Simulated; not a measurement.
# Ir2P, r2SCAN: a self-consistent calculation at fixed positions

Program: an electronic-structure code (development build), plane waves with its own PAW datasets. The cell is a known structure type with other elements put in, at an estimated volume. It was generated, and needn't be a real material.

## Input

Lengths are in Å, energies in eV and positions fractional. Keys for the starting density, mixing and convergence are left out.

```yaml
crystal:
  lattice:
    - [0.0, 2.836508, 2.836508]
    - [2.836508, 0.0, 2.836508]
    - [2.836508, 2.836508, 0.0]
  atoms:
    - { symbol: Ir, position: [0.25, 0.25, 0.25] }
    - { symbol: Ir, position: [0.75, 0.75, 0.75] }
    - { symbol: P, position: [0.0, 0.0, 0.0] }
kpoints:
  mp_grid: { grid: [6, 6, 6], shift: [0.0, 0.0, 0.0] }
magnetization:
  spin_polarized: false
scf:
  occupations: { method: fermi_dirac, width: 0.0538 }
  lower_state_search: "off"
hamiltonian:
  pseudopotentials: { kind: paw }
  xc: r2scan
basis:
  ecutwfc: 500
```

## Result

- Free energy: -24657.8536 eV per cell, -8219.2845 eV per atom (its zero depends on the PAW datasets)
- Energy extrapolated to zero smearing: -24657.8457 eV per cell
- Valence electrons: 39
- k-points at the start of the run: 16
- Spin: not polarised

Electrons near each atom are the smooth valence density's integral over a sphere (radii in Å: Ir 1.40, P 1.39). The spheres may overlap, only waves up to 11 Å⁻¹ are summed, and the values aren't ionic charges.

| Atom | Electrons |
|---|---|
| Ir 1 | 16.18 |
| Ir 2 | 16.18 |
| P 3 | 5.37 |

Long-wave Fourier components of the smooth valence density, as its integral over the cell times exp(-iG·r), in electrons:

| h k l | d, Å | Re | Im |
|---|---|---|---|
| 0 0 1 | 3.275 | 2.02 | 0.00 |
| 0 1 0 | 3.275 | 2.02 | 0.00 |
| 1 0 0 | 3.275 | 2.02 | 0.00 |
| 1 1 1 | 3.275 | 2.02 | 0.00 |
| 0 1 1 | 2.837 | -17.3 | 0.00 |
| 1 0 1 | 2.837 | -17.3 | 0.00 |
| 1 1 0 | 2.837 | -17.3 | 0.00 |
| 1 2 1 | 2.006 | 11.7 | 0.00 |
| 2 1 1 | 2.006 | 11.7 | 0.00 |
| 0 1 -1 | 2.006 | 11.7 | 0.00 |
| 1 0 -1 | 2.006 | 11.7 | 0.00 |
| 1 1 2 | 2.006 | 11.7 | 0.00 |
| 1 -1 0 | 2.006 | 11.7 | 0.00 |
| 0 1 2 | 1.710 | -0.17 | 0.00 |

This state isn't known to be the ground state.
